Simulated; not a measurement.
# Rh8Sn4, a composed functional: a self-consistent calculation at fixed positions

Program: an electronic-structure code (development build), plane waves with its own PAW datasets. The cell is a crystal's, with a point defect. It was generated, and needn't be a real material.

## Input

Lengths are in Å, energies in eV and positions fractional. Keys for the starting density, mixing and convergence are left out.

```yaml
crystal:
  lattice:
    - [7.731162, -0.078251, 0.05886]
    - [-0.056233, 5.712155, -0.047616]
    - [0.031102, -0.035012, 4.146943]
  atoms:
    - { symbol: Rh, position: [0.608411, 0.662143, 0.208154] }
    - { symbol: Sn, position: [0.397254, 0.310136, 0.712588] }
    - { symbol: Sn, position: [0.100751, 0.828675, 0.775666] }
    - { symbol: Sn, position: [0.894002, 0.196574, 0.266406] }
    - { symbol: Rh, position: [0.221028, 0.084725, 0.323135] }
    - { symbol: Rh, position: [0.748016, 0.004507, 0.779636] }
    - { symbol: Rh, position: [0.719047, 0.426699, 0.776609] }
    - { symbol: Rh, position: [0.285198, 0.516305, 0.257153] }
    - { symbol: Rh, position: [0.621558, 0.15121, 0.248435] }
    - { symbol: Rh, position: [0.430167, 0.823215, 0.717636] }
    - { symbol: Rh, position: [0.072458, 0.314866, 0.717587] }
    - { symbol: Sn, position: [0.946892, 0.61824, 0.25592] }
kpoints:
  mp_grid: { grid: [3, 3, 4], shift: [0.5, 0.5, 0.5] }
magnetization:
  spin_polarized: false
scf:
  occupations: { method: fermi_dirac }
  lower_state_search: "off"
hamiltonian:
  pseudopotentials: { kind: paw }
  xc: { exchange: r2scan, correlation: pbe }
basis:
  ecutwfc: 500
```

## Result

- Free energy: -75465.6394 eV per cell, -6288.8033 eV per atom (its zero depends on the PAW datasets)
- Energy extrapolated to zero smearing: -75465.4598 eV per cell
- Valence electrons: 192
- k-points at the start of the run: 18
- Spin: not polarised

Electrons near each atom are the smooth valence density's integral over a sphere (radii in Å: Rh 1.40, Sn 1.40). The spheres may overlap, only waves up to 11 Å⁻¹ are summed, and the values aren't ionic charges.

| Atom | Electrons |
|---|---|
| Rh 1 | 16.42 |
| Sn 2 | 12.74 |
| Sn 3 | 12.58 |
| Sn 4 | 13.34 |
| Rh 5 | 16.72 |
| Rh 6 | 16.71 |
| Rh 7 | 16.67 |
| Rh 8 | 16.56 |
| Rh 9 | 16.98 |
| Rh 10 | 16.33 |
| Rh 11 | 16.81 |
| Sn 12 | 12.69 |

Long-wave Fourier components of the smooth valence density, as the integral over the cell of the density times exp(-iG·r), in electrons:

| h k l | d, Å | Re | Im |
|---|---|---|---|
| 1 0 0 | 7.729 | -5.63 | 4.38 |
| 0 1 0 | 5.711 | -2.40 | -16.6 |
| 1 -1 0 | 4.637 | -5.12 | 12.8 |
| 1 1 0 | 4.550 | 3.75 | -6.44 |
| 0 0 1 | 4.146 | -5.83 | 0.51 |
| 2 0 0 | 3.865 | -13.3 | -14.1 |
| 1 0 1 | 3.676 | -2.52 | 14.5 |
| 1 0 -1 | 3.631 | -1.46 | 14.0 |
| 0 1 -1 | 3.382 | -3.46 | 0.09 |
| 0 1 1 | 3.329 | -4.10 | 16.0 |
| 2 -1 0 | 3.230 | -4.23 | -20.1 |
| 2 1 0 | 3.172 | -6.44 | 7.50 |
| 1 -1 1 | 3.126 | -1.03 | -5.85 |
| 1 1 -1 | 3.071 | 0.75 | 0.72 |

This state isn't known to be the ground state.
